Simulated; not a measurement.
# As8Zn7, PBE: a self-consistent calculation at fixed positions

Program: an electronic-structure code (development build), plane waves with its own PAW datasets. The cell is a crystal's, with a point defect. It was generated, and needn't be a real material.

## Input

Lengths are in Å, energies in eV and positions fractional. Keys for the starting density, mixing and convergence are left out.

```yaml
crystal:
  lattice:
    - [5.678355, 0.001778, 0.000517]
    - [0.00228, 7.282538, 0.01288]
    - [0.000688, 0.013379, 7.559168]
  atoms:
    - { symbol: As, position: [0.14597, 0.077302, 0.122046] }
    - { symbol: As, position: [0.389001, 0.902422, 0.577532] }
    - { symbol: As, position: [0.651608, 0.43205, 0.877358] }
    - { symbol: As, position: [0.835695, 0.57268, 0.398887] }
    - { symbol: As, position: [0.854541, 0.934434, 0.877363] }
    - { symbol: As, position: [0.652873, 0.092587, 0.391222] }
    - { symbol: As, position: [0.375081, 0.581764, 0.097762] }
    - { symbol: As, position: [0.109768, 0.434067, 0.598544] }
    - { symbol: Zn, position: [0.529556, 0.615865, 0.655002] }
    - { symbol: Zn, position: [0.066144, 0.878078, 0.354707] }
    - { symbol: Zn, position: [0.433537, 0.104689, 0.841904] }
    - { symbol: Zn, position: [0.432347, 0.370773, 0.336471] }
    - { symbol: Zn, position: [0.049488, 0.619655, 0.869499] }
    - { symbol: Zn, position: [0.974908, 0.125584, 0.637201] }
    - { symbol: Zn, position: [0.538216, 0.907875, 0.134057] }
kpoints:
  mp_grid: { grid: [3, 3, 3], shift: [0.0, 0.5, 0.5] }
magnetization:
  spin_polarized: false
scf:
  occupations: { method: fermi_dirac }
  lower_state_search: "off"
hamiltonian:
  pseudopotentials: { kind: paw }
  xc: pbe
basis:
  ecutwfc: 420
```

## Result

- Free energy: -62081.9390 eV per cell, -4138.7959 eV per atom (its zero depends on the PAW datasets)
- Energy extrapolated to zero smearing: -62081.8394 eV per cell
- Valence electrons: 204
- k-points at the start of the run: 14
- Spin: not polarised

Electrons near each atom are the smooth valence density's integral over a sphere (radii in Å: As 1.40, Zn 1.40). The spheres may overlap, only waves up to 11 Å⁻¹ are summed, and the values aren't ionic charges.

| Atom | Electrons |
|---|---|
| As 1 | 13.99 |
| As 2 | 14.19 |
| As 3 | 14.07 |
| As 4 | 13.97 |
| As 5 | 14.03 |
| As 6 | 14.12 |
| As 7 | 14.06 |
| As 8 | 14.16 |
| Zn 9 | 11.52 |
| Zn 10 | 11.33 |
| Zn 11 | 11.15 |
| Zn 12 | 11.27 |
| Zn 13 | 11.22 |
| Zn 14 | 11.33 |
| Zn 15 | 11.30 |

Long-wave Fourier components of the smooth valence density, as its integral over the cell times exp(-iG·r), in electrons:

| h k l | d, Å | Re | Im |
|---|---|---|---|
| 0 0 1 | 7.559 | -9.19 | 7.75 |
| 0 1 0 | 7.282 | 7.91 | 7.06 |
| 1 0 0 | 5.678 | -11.4 | -3.40 |
| 0 1 1 | 5.254 | 5.72 | -4.21 |
| 0 1 -1 | 5.235 | 2.62 | 14.0 |
| 1 0 1 | 4.540 | -14.0 | 5.27 |
| 1 0 -1 | 4.540 | -0.42 | -11.5 |
| 1 1 0 | 4.479 | 4.71 | 0.80 |
| 1 -1 0 | 4.477 | 4.22 | -2.71 |
| 1 1 1 | 3.857 | 17.4 | 3.39 |
| 1 -1 -1 | 3.855 | 22.2 | 2.81 |
| 1 1 -1 | 3.850 | 2.52 | 11.8 |
| 1 -1 1 | 3.848 | 7.54 | -9.48 |
| 0 0 2 | 3.780 | 3.72 | 10.4 |

This state isn't known to be the ground state.
